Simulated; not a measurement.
# BeSSb2TeSe2, a composed functional: a self-consistent calculation at fixed positions

Program: an electronic-structure code (development build), plane waves with its own PAW datasets. The cell is a stack of two films. It was generated, and needn't be a real material.

## Input

Lengths are in Å, energies in eV and positions fractional. Keys for the starting density, mixing and convergence are left out.

```yaml
crystal:
  lattice:
    - [3.791304, 0.025949, 0.034761]
    - [-1.835857, 8.863805, -0.050197]
    - [0.058272, -0.023874, 6.263723]
  atoms:
    - { symbol: Be, position: [0.363158, 0.983752, 0.118625] }
    - { symbol: S, position: [0.597436, 0.5393, 0.013298] }
    - { symbol: Sb, position: [0.791137, 0.340622, 0.427761] }
    - { symbol: Sb, position: [0.096118, 0.971816, 0.577532] }
    - { symbol: Te, position: [0.508574, 0.804409, 0.310079] }
    - { symbol: Se, position: [0.307326, 0.527759, 0.694586] }
    - { symbol: Se, position: [0.614496, 0.151382, 0.856849] }
kpoints:
  mp_grid: { grid: [5, 2, 3], shift: [0.5, 0.0, 0.0] }
magnetization:
  spin_polarized: false
scf:
  occupations: { method: fermi_dirac, width: 0.0483 }
  lower_state_search: "off"
hamiltonian:
  pseudopotentials: { kind: paw }
  xc: { exchange: rpbe, correlation: pbe }
basis:
  ecutwfc: 420
```

## Result

- Free energy: -31922.1452 eV per cell, -4560.3065 eV per atom (its zero depends on the PAW datasets)
- Energy extrapolated to zero smearing: -31922.1300 eV per cell
- Valence electrons: 86
- k-points at the start of the run: 16
- Spin: not polarised

Electrons near each atom are the smooth valence density's integral over a sphere (radii in Å: Be 1.31, S 1.32, Sb 1.40, Te 1.40, Se 1.40). The spheres may overlap, only waves up to 11 Å⁻¹ are summed, and the values aren't ionic charges.

| Atom | Electrons |
|---|---|
| Be 1 | 1.68 |
| S 2 | 5.10 |
| Sb 3 | 12.73 |
| Sb 4 | 12.92 |
| Te 5 | 14.16 |
| Se 6 | 14.84 |
| Se 7 | 14.88 |

Long-wave Fourier components of the smooth valence density, as its integral over the cell times exp(-iG·r), in electrons:

| h k l | d, Å | Re | Im |
|---|---|---|---|
| 0 1 0 | 8.876 | 1.42 | -3.48 |
| 0 0 1 | 6.263 | -17.9 | 11.1 |
| 0 1 -1 | 5.136 | -12.9 | -1.37 |
| 0 1 1 | 5.099 | 12.4 | -6.47 |
| 0 2 0 | 4.438 | 9.12 | 3.16 |
| 1 0 0 | 3.717 | -16.8 | 2.69 |
| 1 -1 0 | 3.697 | -12.5 | 7.62 |
| 0 2 -1 | 3.634 | -26.0 | -42.0 |
| 0 2 1 | 3.608 | 17.2 | -0.18 |
| 1 0 1 | 3.220 | -1.08 | 8.01 |
| 1 1 0 | 3.212 | 19.2 | -1.40 |
| 1 -1 1 | 3.211 | -0.14 | 1.21 |
| 1 0 -1 | 3.174 | -22.3 | 4.17 |
| 1 -2 0 | 3.172 | 12.6 | -29.0 |

This state isn't known to be the ground state.
